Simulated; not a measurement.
# Ba2CoO6W, a composed functional: a self-consistent calculation at fixed positions

Program: an electronic-structure code (development build), plane waves with its own PAW datasets. The cell is strained, with displaced atoms. It was generated, and needn't be a real material.

## Input

Lengths are in Å, energies in eV and positions fractional. Keys for the starting density, mixing and convergence are left out.

```yaml
crystal:
  lattice:
    - [0.004187, 4.20841, 4.211833]
    - [4.221563, -0.007348, 4.223369]
    - [4.043732, 4.042115, 0.170482]
  atoms:
    - { symbol: Ba, position: [0.295851, 0.221882, 0.244818] }
    - { symbol: Ba, position: [0.740005, 0.759551, 0.760769] }
    - { symbol: Co, position: [0.988214, 0.989497, 0.048907] }
    - { symbol: O, position: [0.732311, 0.21624, 0.242749] }
    - { symbol: O, position: [0.266034, 0.73494, 0.24417] }
    - { symbol: O, position: [0.254731, 0.765317, 0.754026] }
    - { symbol: O, position: [0.76056, 0.285805, 0.732047] }
    - { symbol: O, position: [0.289357, 0.269051, 0.747982] }
    - { symbol: O, position: [0.774664, 0.694032, 0.247053] }
    - { symbol: W, position: [0.474492, 0.518513, 0.525466] }
kpoints:
  mp_grid: { grid: [4, 4, 4], shift: [0.0, 0.5, 0.0] }
magnetization:
  spin_polarized: false
scf:
  occupations: { method: fermi_dirac }
  lower_state_search: "off"
hamiltonian:
  pseudopotentials: { kind: paw }
  xc: { exchange: { rpbe: 0.18, b88: 0.82 }, correlation: pbe }
basis:
  ecutwfc: 420
```

## Result

- Free energy: -30910.2001 eV per cell, -3091.0200 eV per atom (its zero depends on the PAW datasets)
- Energy extrapolated to zero smearing: -30910.0987 eV per cell
- Valence electrons: 87
- k-points at the start of the run: 32
- Spin: not polarised

Electrons near each atom are the smooth valence density's integral over a sphere (radii in Å: Ba 1.40, Co 1.39, O 0.95, W 1.40). The spheres may overlap, only waves up to 11 Å⁻¹ are summed, and the values aren't ionic charges.

| Atom | Electrons |
|---|---|
| Ba 1 | 7.43 |
| Ba 2 | 7.40 |
| Co 3 | 16.93 |
| O 4 | 5.68 |
| O 5 | 5.67 |
| O 6 | 5.66 |
| O 7 | 5.61 |
| O 8 | 5.76 |
| O 9 | 5.66 |
| W 10 | 13.01 |

Long-wave Fourier components of the smooth valence density, as its integral over the cell times exp(-iG·r), in electrons:

| h k l | d, Å | Re | Im |
|---|---|---|---|
| 0 1 0 | 4.843 | 3.38 | 2.13 |
| 1 1 1 | 4.831 | 5.28 | -0.80 |
| 1 0 0 | 4.825 | 0.91 | -0.07 |
| 0 0 1 | 4.572 | 4.60 | -2.94 |
| 1 1 0 | 4.127 | 23.0 | 3.31 |
| 0 1 1 | 4.125 | 22.3 | -5.69 |
| 1 0 1 | 4.124 | 22.7 | -3.19 |
| 1 2 1 | 2.986 | 18.8 | -5.99 |
| 1 -1 0 | 2.982 | 16.3 | -1.47 |
| 2 1 1 | 2.977 | 17.4 | 2.89 |
| 0 1 -1 | 2.861 | 16.0 | 6.01 |
| 1 1 2 | 2.855 | 14.9 | -9.47 |
| 1 0 -1 | 2.853 | 15.1 | 6.38 |
| 0 2 1 | 2.540 | -3.84 | -0.92 |

This state isn't known to be the ground state.
